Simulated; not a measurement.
# O, PBE: a self-consistent calculation at fixed positions

Program: an electronic-structure code (development build), plane waves with its own PAW datasets. The system is an isolated atom, molecule or cluster in a periodic box.

## Input

Lengths are in Å, energies in eV and positions fractional. Keys for the starting density, mixing and convergence are left out.

```yaml
crystal:
  lattice:
    - [9.141635, 0.0, 0.0]
    - [0.0, 5.276873, 0.0]
    - [0.0, 0.0, 5.898629]
  atoms:
    - { symbol: O, position: [0.099806, 0.738669, 0.06557] }
kpoints:
  mp_grid: { grid: [1, 1, 1], shift: [0.0, 0.0, 0.0] }
magnetization:
  spin_polarized: false
scf:
  occupations: { method: fermi_dirac }
  lower_state_search: "off"
hamiltonian:
  pseudopotentials: { kind: paw }
  xc: pbe
basis:
  ecutwfc: 420
```

## Result

- Free energy: -560.3210 eV per cell, -560.3210 eV per atom (its zero depends on the PAW datasets)
- Energy extrapolated to zero smearing: -560.1301 eV per cell
- Valence electrons: 6
- k-points at the start of the run: 1
- Spin: not polarised

Electrons near each atom are the smooth valence density's integral over a sphere (radii in Å: O 0.95). The spheres may overlap, only waves up to 11 Å⁻¹ are summed, and the values aren't ionic charges.

| Atom | Electrons |
|---|---|
| O 1 | 5.00 |

Long-wave Fourier components of the smooth valence density, as its integral over the cell times exp(-iG·r), in electrons:

| h k l | d, Å | Re | Im |
|---|---|---|---|
| 1 0 0 | 9.142 | 4.65 | -3.37 |
| 0 0 1 | 5.899 | 4.97 | -2.17 |
| 0 1 0 | 5.277 | -0.38 | 5.29 |
| 1 0 1 | 4.956 | 2.64 | -4.49 |
| 1 0 -1 | 4.956 | 5.09 | -1.11 |
| 2 0 0 | 4.571 | 1.58 | -4.84 |
| 1 1 0 | 4.570 | 2.69 | 4.33 |
| 1 -1 0 | 4.570 | -3.27 | -3.90 |
| 0 1 1 | 3.933 | 1.61 | 4.55 |
| 0 1 -1 | 3.933 | -2.24 | 4.27 |
| 2 0 1 | 3.613 | -0.44 | -4.62 |
| 2 0 -1 | 3.613 | 3.09 | -3.46 |
| 1 1 1 | 3.613 | 3.82 | 2.63 |
| 1 1 -1 | 3.613 | 0.67 | 4.59 |

This state isn't known to be the ground state.
